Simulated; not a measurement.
# Nd4Se3O4, PBE: a self-consistent calculation at fixed positions

Program: an electronic-structure code (development build), plane waves with its own PAW datasets. The cell is strained, with displaced atoms. It was generated, and needn't be a real material.

## Input

Lengths are in Å, energies in eV and positions fractional. Keys for the starting density, mixing and convergence are left out.

```yaml
crystal:
  lattice:
    - [-8.420067, 0.160097, -0.113392]
    - [0.075503, -4.048394, -0.009489]
    - [0.048227, 2.039454, 6.309269]
  atoms:
    - { symbol: Nd, position: [0.993372, 0.998789, 0.002929] }
    - { symbol: Nd, position: [0.50005, 0.019563, 0.04423] }
    - { symbol: Nd, position: [0.774246, 0.707151, 0.373954] }
    - { symbol: Nd, position: [0.228095, 0.71694, 0.364463] }
    - { symbol: Se, position: [0.644592, 0.352852, 0.705551] }
    - { symbol: Se, position: [0.369579, 0.367539, 0.708793] }
    - { symbol: Se, position: [0.989728, 0.29554, 0.622852] }
    - { symbol: O, position: [0.75576, 0.087046, 0.180073] }
    - { symbol: O, position: [0.250096, 0.075387, 0.172026] }
    - { symbol: O, position: [0.998586, 0.61559, 0.188611] }
    - { symbol: O, position: [0.497348, 0.606066, 0.226222] }
kpoints:
  mp_grid: { grid: [2, 5, 3], shift: [0.0, 0.0, 0.5] }
magnetization:
  spin_polarized: false
scf:
  occupations: { method: fermi_dirac }
  lower_state_search: "off"
hamiltonian:
  pseudopotentials: { kind: paw }
  xc: pbe
basis:
  ecutwfc: 420
```

## Result

- Free energy: -48014.0096 eV per cell, -4364.9100 eV per atom (its zero depends on the PAW datasets)
- Energy extrapolated to zero smearing: -48012.8492 eV per cell
- Valence electrons: 128
- k-points at the start of the run: 16
- Spin: not polarised

Electrons near each atom are the smooth valence density's integral over a sphere (radii in Å: Nd 1.40, Se 1.40, O 0.95). The spheres may overlap, only waves up to 11 Å⁻¹ are summed, and the values aren't ionic charges.

| Atom | Electrons |
|---|---|
| Nd 1 | 11.60 |
| Nd 2 | 11.65 |
| Nd 3 | 11.61 |
| Nd 4 | 11.63 |
| Se 5 | 15.11 |
| Se 6 | 15.13 |
| Se 7 | 15.08 |
| O 8 | 5.69 |
| O 9 | 5.69 |
| O 10 | 5.75 |
| O 11 | 5.64 |

Long-wave Fourier components of the smooth valence density, as its integral over the cell times exp(-iG·r), in electrons:

| h k l | d, Å | Re | Im |
|---|---|---|---|
| 1 0 0 | 8.413 | -0.75 | 2.30 |
| 0 0 1 | 6.303 | -3.24 | -3.01 |
| 1 0 -1 | 5.112 | -3.87 | 5.67 |
| 1 0 1 | 4.980 | -7.14 | -8.24 |
| 2 0 0 | 4.207 | 9.59 | 3.74 |
| 0 1 -1 | 3.859 | -12.5 | 18.9 |
| 0 1 0 | 3.846 | -5.44 | -14.1 |
| 1 -1 0 | 3.558 | 4.17 | -4.01 |
| 1 -1 1 | 3.545 | 1.70 | 3.62 |
| 2 0 -1 | 3.544 | 17.2 | -13.2 |
| 1 1 -1 | 3.471 | 1.08 | -3.71 |
| 2 0 1 | 3.456 | 15.0 | 12.2 |
| 1 1 0 | 3.441 | 8.59 | 3.35 |
| 0 0 2 | 3.151 | -20.4 | -24.9 |

This state isn't known to be the ground state.
